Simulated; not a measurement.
# Ba2O6NaOs, HSE06: a self-consistent calculation at fixed positions

Program: an electronic-structure code (development build), plane waves with its own PAW datasets. The cell is strained, with displaced atoms. It was generated, and needn't be a real material.

## Input

Lengths are in Å, energies in eV and positions fractional. Keys for the starting density, mixing and convergence are left out.

```yaml
crystal:
  lattice:
    - [0.011226, 4.117531, 4.140714]
    - [4.068801, -0.047123, 4.199062]
    - [4.021493, 4.128571, 0.000186]
  atoms:
    - { symbol: Ba, position: [0.235532, 0.242467, 0.259064] }
    - { symbol: Ba, position: [0.736988, 0.735195, 0.771147] }
    - { symbol: O, position: [0.79887, 0.220424, 0.210736] }
    - { symbol: O, position: [0.212086, 0.783791, 0.222513] }
    - { symbol: O, position: [0.207309, 0.784181, 0.786573] }
    - { symbol: O, position: [0.770168, 0.225316, 0.77085] }
    - { symbol: O, position: [0.244364, 0.218377, 0.761259] }
    - { symbol: O, position: [0.779665, 0.77431, 0.22664] }
    - { symbol: Na, position: [0.487432, 0.512083, 0.487752] }
    - { symbol: Os, position: [0.007569, 0.97283, 0.002557] }
kpoints:
  mp_grid: { grid: [2, 2, 2], shift: [0, 0, 0] }
magnetization:
  spin_polarized: false
scf:
  occupations: { method: fermi_dirac }
hamiltonian:
  pseudopotentials: { kind: paw }
  xc: hse06
basis:
  ecutwfc: 420
```

## Result

The hybrid ran on the mesh above. Its free energy and density were then corrected to a 4×4×4 mesh, by adding the change that a PBE run showed between the two meshes.

- Free energy: -28187.0324 eV per cell, -2818.7032 eV per atom (its zero depends on the PAW datasets)
- Valence electrons: 81
- k-points at the start of the run: 8
- Spin: not polarised

Electrons near each atom are the smooth valence density's integral over a sphere (radii in Å: Ba 1.40, O 0.95, Na 1.40, Os 1.40). The spheres may overlap, only waves up to 11 Å⁻¹ are summed, and the values aren't ionic charges.

| Atom | Electrons |
|---|---|
| Ba 1 | 7.35 |
| Ba 2 | 7.35 |
| O 3 | 5.78 |
| O 4 | 5.87 |
| O 5 | 6.00 |
| O 6 | 5.72 |
| O 7 | 5.70 |
| O 8 | 5.84 |
| Na 9 | 8.60 |
| Os 10 | 17.18 |

Long-wave Fourier components of the smooth valence density, as the integral over the cell of the density times exp(-iG·r), in electrons:

| h k l | d, Å | Re | Im |
|---|---|---|---|
| 0 1 0 | 4.813 | 10.0 | 2.25 |
| 1 1 1 | 4.741 | 9.23 | 0.51 |
| 0 0 1 | 4.739 | 10.2 | -0.67 |
| 1 0 0 | 4.724 | 10.6 | -1.12 |
| 1 1 0 | 4.169 | 18.7 | 0.15 |
| 1 0 1 | 4.146 | 18.8 | -0.74 |
| 0 1 1 | 4.039 | 19.5 | 2.59 |
| 0 1 -1 | 2.961 | 13.4 | 2.02 |
| 1 2 1 | 2.922 | 13.4 | 3.66 |
| 2 1 1 | 2.920 | 13.3 | 2.01 |
| 1 -1 0 | 2.906 | 13.9 | -2.26 |
| 1 1 2 | 2.881 | 13.4 | 1.36 |
| 1 0 -1 | 2.881 | 13.8 | 2.42 |
| 1 2 0 | 2.527 | -0.33 | 2.68 |

This state isn't known to be the ground state.
